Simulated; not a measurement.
# DyS2Rb, PBE: a self-consistent calculation at fixed positions

Program: an electronic-structure code (development build), plane waves with its own PAW datasets. The cell is a slab in vacuum. It was generated, and needn't be a real material.

## Input

Lengths are in Å, energies in eV and positions fractional. Keys for the starting density, mixing and convergence are left out.

```yaml
crystal:
  lattice:
    - [3.942831, 0.0, 0.0]
    - [-2.077033, -7.6131, 0.0]
    - [0.0, 0.0, 13.383916]
  atoms:
    - { symbol: Dy, position: [0.664511, 0.509715, 0.024722] }
    - { symbol: S, position: [0.596193, 0.592695, 0.20306] }
    - { symbol: S, position: [0.002678, 0.274304, 0.082401] }
    - { symbol: Rb, position: [0.268001, 0.912231, 0.17825] }
kpoints:
  mp_grid: { grid: [5, 3, 1], shift: [0.0, 0.0, 0.0] }
magnetization:
  spin_polarized: false
scf:
  occupations: { method: fermi_dirac }
  lower_state_search: "off"
hamiltonian:
  pseudopotentials: { kind: paw }
  xc: pbe
basis:
  ecutwfc: 420
```

## Result

- Free energy: -15676.0580 eV per cell, -3919.0145 eV per atom (its zero depends on the PAW datasets)
- Energy extrapolated to zero smearing: -15675.6496 eV per cell
- Valence electrons: 41
- k-points at the start of the run: 8
- Spin: not polarised

Electrons near each atom are the smooth valence density's integral over a sphere (radii in Å: Dy 1.40, S 1.32, Rb 1.40). The spheres may overlap, only waves up to 11 Å⁻¹ are summed, and the values aren't ionic charges.

| Atom | Electrons |
|---|---|
| Dy 1 | 17.94 |
| S 2 | 5.20 |
| S 3 | 5.18 |
| Rb 4 | 7.46 |

Long-wave Fourier components of the smooth valence density, as the integral over the cell of the density times exp(-iG·r), in electrons:

| h k l | d, Å | Re | Im |
|---|---|---|---|
| 0 0 1 | 13.384 | 29.6 | -19.3 |
| 0 1 0 | 7.613 | -17.1 | 2.55 |
| 0 0 2 | 6.692 | 10.6 | -18.9 |
| 0 1 1 | 6.617 | -12.6 | 0.82 |
| 0 1 -1 | 6.617 | -20.5 | -3.05 |
| 0 1 2 | 5.026 | -15.5 | -2.30 |
| 0 1 -2 | 5.026 | -16.7 | -9.31 |
| 0 0 3 | 4.461 | 4.82 | -7.49 |
| 0 1 3 | 3.849 | -20.4 | 2.48 |
| 0 1 -3 | 3.849 | -10.2 | -10.2 |
| 1 -1 0 | 3.829 | 8.14 | -12.6 |
| 0 2 0 | 3.807 | 14.8 | 0.67 |
| 1 0 0 | 3.804 | -7.40 | 9.32 |
| 1 -1 1 | 3.682 | 3.33 | -12.0 |

This state isn't known to be the ground state. Spin polarisation was switched off, and a magnetic state may lie much lower.
